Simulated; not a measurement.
# S2, PBE: a self-consistent calculation at fixed positions

Program: an electronic-structure code (development build), plane waves with its own PAW datasets. The system is an isolated atom, molecule or cluster in a periodic box.

## Input

Lengths are in Å, energies in eV and positions fractional. Keys for the starting density, mixing and convergence are left out.

```yaml
crystal:
  lattice:
    - [9.470155, 0.0, 0.0]
    - [0.0, 7.538942, 0.0]
    - [0.0, 0.0, 8.924697]
  atoms:
    - { symbol: S, position: [0.25461, 0.751288, 0.777264] }
    - { symbol: S, position: [0.040476, 0.869548, 0.935745] }
kpoints:
  mp_grid: { grid: [1, 1, 1], shift: [0.0, 0.0, 0.0] }
magnetization:
  spin_polarized: false
scf:
  occupations: { method: fermi_dirac }
  lower_state_search: "off"
hamiltonian:
  pseudopotentials: { kind: paw }
  xc: pbe
basis:
  ecutwfc: 420
```

## Result

- Free energy: -1799.9462 eV per cell, -899.9731 eV per atom (its zero depends on the PAW datasets)
- Energy extrapolated to zero smearing: -1799.8074 eV per cell
- Valence electrons: 12
- k-points at the start of the run: 1
- Spin: not polarised

Electrons near each atom are the smooth valence density's integral over a sphere (radii in Å: S 1.32). The spheres may overlap, only waves up to 11 Å⁻¹ are summed, and the values aren't ionic charges.

| Atom | Electrons |
|---|---|
| S 1 | 4.73 |
| S 2 | 4.73 |

Long-wave Fourier components of the smooth valence density, as its integral over the cell times exp(-iG·r), in electrons:

| h k l | d, Å | Re | Im |
|---|---|---|---|
| 1 0 0 | 9.470 | 5.18 | -6.89 |
| 0 0 1 | 8.925 | 5.91 | 7.47 |
| 0 1 0 | 7.539 | 3.58 | 8.97 |
| 1 0 1 | 6.495 | 9.66 | -0.25 |
| 1 0 -1 | 6.495 | -1.02 | -3.86 |
| 1 1 0 | 5.898 | 8.69 | 2.35 |
| 1 -1 0 | 5.898 | -2.54 | -4.16 |
| 0 1 1 | 5.759 | -3.05 | 5.30 |
| 0 1 -1 | 5.759 | 8.85 | 2.64 |
| 1 1 1 | 4.921 | 3.28 | 7.65 |
| 1 1 -1 | 4.921 | 4.83 | -3.57 |
| 1 -1 1 | 4.921 | 2.53 | -6.84 |
| 1 -1 -1 | 4.921 | -0.38 | -0.05 |
| 2 0 0 | 4.735 | -0.56 | -1.91 |

This state isn't known to be the ground state.
